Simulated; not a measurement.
# ICu2, r2SCAN: a self-consistent calculation at fixed positions

Program: an electronic-structure code (development build), plane waves with its own PAW datasets. The cell is a crystal's, with a point defect. It was generated, and needn't be a real material.

## Input

Lengths are in Å, energies in eV and positions fractional. Keys for the starting density, mixing and convergence are left out.

```yaml
crystal:
  lattice:
    - [-3.096737, 6.226281, 3.136582]
    - [3.089628, 0.014774, 3.099925]
    - [3.098248, 3.110819, 0.006154]
  atoms:
    - { symbol: I, position: [0.159958, 0.31865, 0.25163] }
    - { symbol: Cu, position: [0.995242, 0.026121, 0.985221] }
    - { symbol: Cu, position: [0.468798, 0.532835, 0.975581] }
kpoints:
  mp_grid: { grid: [3, 5, 5], shift: [0.5, 0.0, 0.5] }
magnetization:
  spin_polarized: false
scf:
  occupations: { method: cold, width: 0.0625 }
  lower_state_search: "off"
hamiltonian:
  pseudopotentials: { kind: paw }
  xc: r2scan
basis:
  ecutwfc: 500
```

## Result

- Free energy: -20786.7889 eV per cell, -6928.9296 eV per atom (its zero depends on the PAW datasets)
- Energy extrapolated to zero smearing: -20786.7888 eV per cell
- Valence electrons: 55
- k-points at the start of the run: 38
- Spin: not polarised

Electrons near each atom are the smooth valence density's integral over a sphere (radii in Å: I 1.40, Cu 1.40). The spheres may overlap, only waves up to 11 Å⁻¹ are summed, and the values aren't ionic charges.

| Atom | Electrons |
|---|---|
| I 1 | 15.22 |
| Cu 2 | 18.13 |
| Cu 3 | 18.32 |

Long-wave Fourier components of the smooth valence density, as its integral over the cell times exp(-iG·r), in electrons:

| h k l | d, Å | Re | Im |
|---|---|---|---|
| 1 0 0 | 7.191 | 8.50 | -15.8 |
| 1 0 1 | 3.742 | -9.24 | -9.75 |
| 0 1 1 | 3.736 | -10.7 | 4.79 |
| 0 1 0 | 3.732 | -4.82 | -10.2 |
| 2 0 0 | 3.595 | 25.1 | -3.58 |
| 1 1 1 | 3.590 | 29.6 | 13.1 |
| 0 0 1 | 3.581 | 30.8 | -7.72 |
| 1 -1 0 | 3.567 | 35.8 | 18.8 |
| 2 0 1 | 3.108 | 17.9 | 14.5 |
| 1 1 0 | 3.106 | 19.2 | -3.50 |
| 1 -1 -1 | 3.096 | 20.3 | 10.7 |
| 2 1 1 | 2.860 | 8.33 | 1.05 |
| 1 0 -1 | 2.848 | 8.09 | 3.54 |
| 2 -1 0 | 2.839 | 11.7 | -5.02 |

This state isn't known to be the ground state.
